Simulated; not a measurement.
# Tl3Y3Mg3, PBE: a self-consistent calculation at fixed positions

Program: an electronic-structure code (development build), plane waves with its own PAW datasets. The cell is strained, with displaced atoms. It was generated, and needn't be a real material.

## Input

Lengths are in Å, energies in eV and positions fractional. Keys for the starting density, mixing and convergence are left out.

```yaml
crystal:
  lattice:
    - [3.945019, 6.595025, -0.070267]
    - [-4.025727, 6.641621, -0.033315]
    - [-0.022642, -0.036643, 4.740522]
  atoms:
    - { symbol: Tl, position: [0.327372, 0.300554, 0.524107] }
    - { symbol: Tl, position: [0.660021, 0.723134, 0.451919] }
    - { symbol: "Y", position: [0.577583, 0.410704, 0.933262] }
    - { symbol: "Y", position: [0.429616, 0.020028, 0.964624] }
    - { symbol: "Y", position: [0.023875, 0.557367, 9.4e-05] }
    - { symbol: Tl, position: [0.006299, 0.015133, 0.044845] }
    - { symbol: Mg, position: [0.228919, 0.793102, 0.512296] }
    - { symbol: Mg, position: [0.760195, 0.036814, 0.490093] }
    - { symbol: Mg, position: [0.011348, 0.231623, 0.521299] }
kpoints:
  mp_grid: { grid: [3, 3, 4], shift: [0.5, 0.5, 0.5] }
magnetization:
  spin_polarized: false
scf:
  occupations: { method: fermi_dirac }
  lower_state_search: "off"
hamiltonian:
  pseudopotentials: { kind: paw }
  xc: pbe
basis:
  ecutwfc: 420
```

## Result

- Free energy: -51651.5776 eV per cell, -5739.0642 eV per atom (its zero depends on the PAW datasets)
- Energy extrapolated to zero smearing: -51651.5081 eV per cell
- Valence electrons: 102
- k-points at the start of the run: 18
- Spin: not polarised

Electrons near each atom are the smooth valence density's integral over a sphere (radii in Å: Tl 1.40, Y 1.40, Mg 1.40). The spheres may overlap, only waves up to 11 Å⁻¹ are summed, and the values aren't ionic charges.

| Atom | Electrons |
|---|---|
| Tl 1 | 11.52 |
| Tl 2 | 11.38 |
| Y 3 | 8.71 |
| Y 4 | 8.82 |
| Y 5 | 8.71 |
| Tl 6 | 11.45 |
| Mg 7 | 8.86 |
| Mg 8 | 8.95 |
| Mg 9 | 8.98 |

Long-wave Fourier components of the smooth valence density, as the integral over the cell of the density times exp(-iG·r), in electrons:

| h k l | d, Å | Re | Im |
|---|---|---|---|
| 0 1 0 | 6.864 | 11.0 | -5.87 |
| 1 0 0 | 6.792 | 3.45 | -2.47 |
| 1 1 0 | 6.617 | -0.57 | -0.33 |
| 0 0 1 | 4.740 | -12.5 | 1.93 |
| 1 -1 0 | 3.985 | 9.85 | 3.98 |
| 1 0 -1 | 3.917 | -0.88 | 4.17 |
| 0 1 1 | 3.901 | 2.58 | -3.97 |
| 0 1 -1 | 3.900 | -8.65 | 2.88 |
| 1 1 -1 | 3.882 | 5.34 | 0.88 |
| 1 2 0 | 3.880 | 15.1 | -1.19 |
| 1 0 1 | 3.858 | 6.66 | -4.50 |
| 2 1 0 | 3.840 | 11.3 | -3.06 |
| 1 1 1 | 3.825 | 2.91 | 1.69 |
| 0 2 0 | 3.432 | -0.34 | -0.68 |

This state isn't known to be the ground state.
